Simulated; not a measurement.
# PbSr3O, r2SCAN: a self-consistent calculation at fixed positions

Program: an electronic-structure code (development build), plane waves with its own PAW datasets. The cell is a slab in vacuum. It was generated, and needn't be a real material.

## Input

Lengths are in Å, energies in eV and positions fractional. Keys for the starting density, mixing and convergence are left out.

```yaml
crystal:
  lattice:
    - [5.1602, 0.0, 0.0]
    - [-0.077264, -5.147008, 0.0]
    - [0.0, 0.0, 19.67968111]
  atoms:
    - { symbol: Pb, position: [0.494243, 0.498559, 0.43238462] }
    - { symbol: Sr, position: [0.998585, 0.996942, 0.43191757] }
    - { symbol: Sr, position: [0.996107, 0.493619, 0.56691848] }
    - { symbol: Sr, position: [0.492972, 0.003776, 0.56808243] }
    - { symbol: O, position: [0.002382, 0.991379, 0.56690582] }
kpoints:
  mp_grid: { grid: [4, 4, 1], shift: [0.0, 0.5, 0.0] }
magnetization:
  spin_polarized: false
scf:
  occupations: { method: fermi_dirac }
  lower_state_search: "off"
hamiltonian:
  pseudopotentials: { kind: paw }
  xc: r2scan
efield:
  axis: 3
  dipole_correction: true
  amplitude: 0.24
basis:
  ecutwfc: 500
```

## Result

- Free energy: -23158.1289 eV per cell, -4631.6258 eV per atom (its zero depends on the PAW datasets)
- Energy extrapolated to zero smearing: -23158.0814 eV per cell
- Valence electrons: 50
- k-points at the start of the run: 8
- Spin: not polarised

Electrons near each atom are the smooth valence density's integral over a sphere (radii in Å: Pb 1.40, Sr 1.40, O 0.95). The spheres may overlap, only waves up to 11 Å⁻¹ are summed, and the values aren't ionic charges.

| Atom | Electrons |
|---|---|
| Pb 1 | 12.06 |
| Sr 2 | 7.98 |
| Sr 3 | 8.03 |
| Sr 4 | 8.03 |
| O 5 | 5.61 |

Long-wave Fourier components of the smooth valence density, as the integral over the cell of the density times exp(-iG·r), in electrons:

| h k l | d, Å | Re | Im |
|---|---|---|---|
| 0 0 1 | 19.680 | -44.7 | 0.64 |
| 0 0 2 | 9.840 | 30.7 | -1.18 |
| 0 0 3 | 6.560 | -12.7 | 1.58 |
| 1 0 0 | 5.160 | 1.46 | -0.58 |
| 0 1 0 | 5.147 | 1.48 | -0.11 |
| 1 0 1 | 4.991 | -1.45 | 4.49 |
| 1 0 -1 | 4.991 | -1.36 | -3.46 |
| 0 1 1 | 4.979 | -1.31 | 4.15 |
| 0 1 -1 | 4.979 | -1.45 | -3.95 |
| 0 0 4 | 4.920 | -4.55 | -1.78 |
| 1 0 2 | 4.569 | 1.25 | -7.37 |
| 1 0 -2 | 4.569 | 1.10 | 6.66 |
| 0 1 2 | 4.561 | 0.91 | -7.19 |
| 0 1 -2 | 4.561 | 1.14 | 7.05 |

This state isn't known to be the ground state.
